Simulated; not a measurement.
# EuW2Cs, PBE +U: a self-consistent calculation at fixed positions

Program: an electronic-structure code (development build), plane waves with its own PAW datasets. The cell is a known structure type with other elements put in, at an estimated volume. It was generated, and needn't be a real material.

## Input

Lengths are in Å, energies in eV and positions fractional. Keys for the starting density, mixing and convergence are left out.

```yaml
crystal:
  lattice:
    - [2.01315785, 3.48689141, 0.0]
    - [-2.01315785, 3.48689141, 0.0]
    - [-2.01315785, 1.16229416, 7.44565923]
  atoms:
    - { symbol: Eu, position: [0.5, 0.0, 0.5], spin: 7.0 }
    - { symbol: W, position: [0.2319, 0.5362, 0.6957], spin: -1.0 }
    - { symbol: W, position: [0.7681, 0.4638, 0.3043], spin: 1.0 }
    - { symbol: Cs, position: [0.0, 0.0, 0.0] }
kpoints:
  mp_grid: { grid: [5, 5, 3], shift: [0.0, 0.5, 0.0] }
magnetization:
  spin_polarized: true
scf:
  occupations: { method: fermi_dirac }
hamiltonian:
  pseudopotentials: { kind: paw }
  xc: pbe
  hubbard:
    projectors: all-electron-ortho-atomic
    sites: [{ species: Eu, l: f, u_eff: 2.92 }]
basis:
  ecutwfc: 420
```

## Result

- Free energy: -35194.7647 eV per cell, -8798.6912 eV per atom (its zero depends on the PAW datasets)
- Energy extrapolated to zero smearing: -35194.6644 eV per cell
- Valence electrons: 54
- k-points at the start of the run: 24
- Spin: collinear
- Total spin moment of the cell: about 6.1 μB

Electrons near each atom are the smooth valence density's integral over a sphere (radii in Å: Eu 1.40, W 1.40, Cs 1.40). The spheres may overlap, only waves up to 11 Å⁻¹ are summed, and the values aren't ionic charges. The spin moments are the program's own, from other spheres that don't overlap.

| Atom | Electrons | Spin moment, μB |
|---|---|---|
| Eu 1 | 15.43 | 6.51 |
| W 2 | 12.28 | -1.31 |
| W 3 | 12.27 | 0.91 |
| Cs 4 | 6.76 | -0.04 |

Eigenvalues of the Hubbard occupation matrices (spin up; spin down):

- Eu 1 4f: 0.91 0.92 0.92 0.93 0.93 0.94 0.99; 0.00 0.01 0.01 0.01 0.01 0.01 0.01

Long-wave Fourier components of the smooth valence density, as its integral over the cell times exp(-iG·r), in electrons:

| h k l | d, Å | Re | Im |
|---|---|---|---|
| 0 0 1 | 7.446 | -16.3 | 0.01 |
| 0 0 2 | 3.723 | 1.75 | -0.01 |
| 1 0 0 | 3.445 | -5.20 | -0.01 |
| 0 1 1 | 3.445 | -5.20 | -0.01 |
| 1 1 0 | 3.445 | -5.20 | 0.01 |
| 0 1 0 | 3.328 | -1.67 | 0.01 |
| 1 0 -1 | 3.328 | -1.67 | 0.01 |
| 1 1 1 | 3.328 | -1.67 | -0.01 |
| 1 0 1 | 2.958 | 25.2 | 0.00 |
| 0 1 2 | 2.958 | 25.2 | 0.00 |
| 1 1 -1 | 2.958 | 25.2 | 0.00 |
| 1 0 -2 | 2.749 | 0.65 | 0.00 |
| 1 1 2 | 2.749 | 0.65 | 0.00 |
| 0 1 -1 | 2.749 | 0.65 | 0.00 |

This state isn't known to be the ground state.
